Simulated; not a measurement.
# As8Zn8, PBE: a self-consistent calculation at fixed positions

Program: an electronic-structure code (development build), plane waves with its own PAW datasets. The cell is a slab in vacuum. It was generated, and needn't be a real material.

## Input

Lengths are in Å, energies in eV and positions fractional. Keys for the starting density, mixing and convergence are left out.

```yaml
crystal:
  lattice:
    - [5.886645, 0.0, 0.0]
    - [-0.455418, 10.766786, 0.0]
    - [0.0, 0.0, 15.443095]
  atoms:
    - { symbol: As, position: [0.150961, 0.907785, 0.151895] }
    - { symbol: As, position: [0.364399, 0.569558, 0.025281] }
    - { symbol: As, position: [0.632289, 0.506471, 0.299384] }
    - { symbol: As, position: [0.84169, 0.29803, 0.081632] }
    - { symbol: As, position: [0.874285, 0.726622, 0.122831] }
    - { symbol: As, position: [0.646853, 0.073698, 0.24867] }
    - { symbol: As, position: [0.38405, 0.681263, 0.319779] }
    - { symbol: As, position: [0.138305, 0.341302, 0.196803] }
    - { symbol: Zn, position: [0.547541, 0.449366, 0.140813] }
    - { symbol: Zn, position: [0.95421, 0.064328, 0.051932] }
    - { symbol: Zn, position: [0.044258, 0.96375, 0.309879] }
    - { symbol: Zn, position: [0.457346, 0.804518, 0.048027] }
    - { symbol: Zn, position: [0.470177, 0.180347, 0.135318] }
    - { symbol: Zn, position: [0.04903, 0.582349, 0.21739] }
    - { symbol: Zn, position: [0.963511, 0.225349, 0.325345] }
    - { symbol: Zn, position: [0.551451, 0.841523, 0.225154] }
kpoints:
  mp_grid: { grid: [3, 2, 1], shift: [0.0, 0.0, 0.0] }
magnetization:
  spin_polarized: false
scf:
  occupations: { method: fermi_dirac }
  lower_state_search: "off"
hamiltonian:
  pseudopotentials: { kind: paw }
  xc: pbe
basis:
  ecutwfc: 420
```

## Result

- Free energy: -65394.4549 eV per cell, -4087.1534 eV per atom (its zero depends on the PAW datasets)
- Energy extrapolated to zero smearing: -65394.2759 eV per cell
- Valence electrons: 216
- k-points at the start of the run: 4
- Spin: not polarised

Electrons near each atom are the smooth valence density's integral over a sphere (radii in Å: As 1.40, Zn 1.40). The spheres may overlap, only waves up to 11 Å⁻¹ are summed, and the values aren't ionic charges.

| Atom | Electrons |
|---|---|
| As 1 | 13.95 |
| As 2 | 13.73 |
| As 3 | 13.84 |
| As 4 | 13.91 |
| As 5 | 13.88 |
| As 6 | 13.92 |
| As 7 | 13.91 |
| As 8 | 13.92 |
| Zn 9 | 11.19 |
| Zn 10 | 10.90 |
| Zn 11 | 10.90 |
| Zn 12 | 10.97 |
| Zn 13 | 11.11 |
| Zn 14 | 11.10 |
| Zn 15 | 10.91 |
| Zn 16 | 11.16 |

Long-wave Fourier components of the smooth valence density, as its integral over the cell times exp(-iG·r), in electrons:

| h k l | d, Å | Re | Im |
|---|---|---|---|
| 0 0 1 | 15.443 | 72.8 | -158 |
| 0 1 0 | 10.767 | -5.27 | 8.60 |
| 0 1 1 | 8.832 | 0.94 | 4.01 |
| 0 1 -1 | 8.832 | -6.39 | 1.58 |
| 0 0 2 | 7.721 | -50.2 | -59.9 |
| 0 1 2 | 6.275 | -6.38 | -0.20 |
| 0 1 -2 | 6.275 | 0.96 | 2.66 |
| 1 0 0 | 5.881 | -2.92 | 2.20 |
| 1 0 1 | 5.496 | 1.78 | -2.02 |
| 1 0 -1 | 5.496 | -7.51 | -0.76 |
| 0 2 0 | 5.383 | -1.22 | -4.87 |
| 1 -1 0 | 5.256 | 0.41 | 26.2 |
| 0 0 3 | 5.148 | 5.53 | -4.60 |
| 0 2 1 | 5.083 | -7.27 | 4.81 |

This state isn't known to be the ground state.
